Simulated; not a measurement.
# S, HSE06: a self-consistent calculation at fixed positions

Program: an electronic-structure code (development build), plane waves with its own PAW datasets. The system is an isolated atom, molecule or cluster in a periodic box.

## Input

Lengths are in Å, energies in eV and positions fractional. Keys for the starting density, mixing and convergence are left out.

```yaml
crystal:
  lattice:
    - [8.849824, 0.0, 0.0]
    - [0.0, 8.772953, 0.0]
    - [0.0, 0.0, 8.920065]
  atoms:
    - { symbol: S, position: [0.5, 0.5, 0.5], spin: 0.7 }
kpoints:
  mp_grid: { grid: [1, 1, 1], shift: [0, 0, 0] }
magnetization:
  spin_polarized: true
scf:
  occupations: { method: fermi_dirac }
hamiltonian:
  pseudopotentials: { kind: paw }
  xc: hse06
basis:
  ecutwfc: 420
```

## Result

- Free energy: -899.6600 eV per cell, -899.6600 eV per atom (its zero depends on the PAW datasets)
- Energy extrapolated to zero smearing: -899.6600 eV per cell
- Valence electrons: 6
- k-points at the start of the run: 1
- Spin: collinear
- Total spin moment of the cell: about 2.0 μB

Electrons near each atom are the smooth valence density's integral over a sphere (radii in Å: S 1.32). The spheres may overlap, only waves up to 11 Å⁻¹ are summed, and the values aren't ionic charges. The spin moments are the program's own, from other spheres that don't overlap.

| Atom | Electrons | Spin moment, μB |
|---|---|---|
| S 1 | 4.72 | 2.00 |

Long-wave Fourier components of the smooth valence density, as its integral over the cell times exp(-iG·r), in electrons:

| h k l | d, Å | Re | Im |
|---|---|---|---|
| 0 0 1 | 8.920 | -5.33 | 0.00 |
| 1 0 0 | 8.850 | -5.44 | 0.00 |
| 0 1 0 | 8.773 | -5.44 | 0.00 |
| 1 0 1 | 6.282 | 4.84 | 0.00 |
| 1 0 -1 | 6.282 | 4.84 | 0.00 |
| 0 1 1 | 6.255 | 4.83 | 0.00 |
| 0 1 -1 | 6.255 | 4.83 | 0.00 |
| 1 1 0 | 6.230 | 4.94 | 0.00 |
| 1 -1 0 | 6.230 | 4.94 | 0.00 |
| 1 1 1 | 5.108 | -4.40 | 0.00 |
| 1 1 -1 | 5.108 | -4.40 | 0.00 |
| 1 -1 1 | 5.108 | -4.40 | 0.00 |
| 1 -1 -1 | 5.108 | -4.40 | 0.00 |
| 0 0 2 | 4.460 | 3.75 | 0.00 |

This state isn't known to be the ground state.
